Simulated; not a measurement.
# SmRh, PBE: a self-consistent calculation at fixed positions

Program: an electronic-structure code (development build), plane waves with its own PAW datasets. The cell matches entry 1522389 of the Crystallography Open Database, at 0.976 times its volume per atom.

## Input

Lengths are in Å, energies in eV and positions fractional. Keys for the starting density, mixing and convergence are left out.

```yaml
crystal:
  lattice:
    - [3.43812, 0.0, 0.0]
    - [0.0, 3.43812, 0.0]
    - [0.0, 0.0, 3.43812]
  atoms:
    - { symbol: Sm, position: [0.5, 0.5, 0.5] }
    - { symbol: Rh, position: [0.0, 0.0, 0.0] }
kpoints:
  mp_grid: { grid: [5, 5, 5], shift: [0.0, 0.0, 0.0] }
magnetization:
  spin_polarized: false
scf:
  occupations: { method: fermi_dirac }
  lower_state_search: "off"
hamiltonian:
  pseudopotentials: { kind: paw }
  xc: pbe
basis:
  ecutwfc: 420
```

## Result

- Free energy: -14644.3688 eV per cell, -7322.1844 eV per atom (its zero depends on the PAW datasets)
- Energy extrapolated to zero smearing: -14644.0269 eV per cell
- Valence electrons: 33
- k-points at the start of the run: 10
- Spin: not polarised

Electrons near each atom are the smooth valence density's integral over a sphere (radii in Å: Sm 1.40, Rh 1.40). The spheres may overlap, only waves up to 11 Å⁻¹ are summed, and the values aren't ionic charges.

| Atom | Electrons |
|---|---|
| Sm 1 | 13.86 |
| Rh 2 | 16.23 |

Long-wave Fourier components of the smooth valence density, as its integral over the cell times exp(-iG·r), in electrons:

| h k l | d, Å | Re | Im |
|---|---|---|---|
| 0 0 1 | 3.438 | 2.13 | 0.00 |
| 0 1 0 | 3.438 | 2.13 | 0.00 |
| 1 0 0 | 3.438 | 2.13 | 0.00 |
| 0 1 1 | 2.431 | 15.5 | 0.00 |
| 0 1 -1 | 2.431 | 15.5 | 0.00 |
| 1 0 1 | 2.431 | 15.5 | 0.00 |
| 1 0 -1 | 2.431 | 15.5 | 0.00 |
| 1 1 0 | 2.431 | 15.5 | 0.00 |
| 1 -1 0 | 2.431 | 15.5 | 0.00 |
| 1 1 1 | 1.985 | 1.51 | 0.00 |
| 1 1 -1 | 1.985 | 1.51 | 0.00 |
| 1 -1 1 | 1.985 | 1.51 | 0.00 |
| 1 -1 -1 | 1.985 | 1.51 | 0.00 |
| 0 0 2 | 1.719 | 8.78 | 0.00 |

This state isn't known to be the ground state.
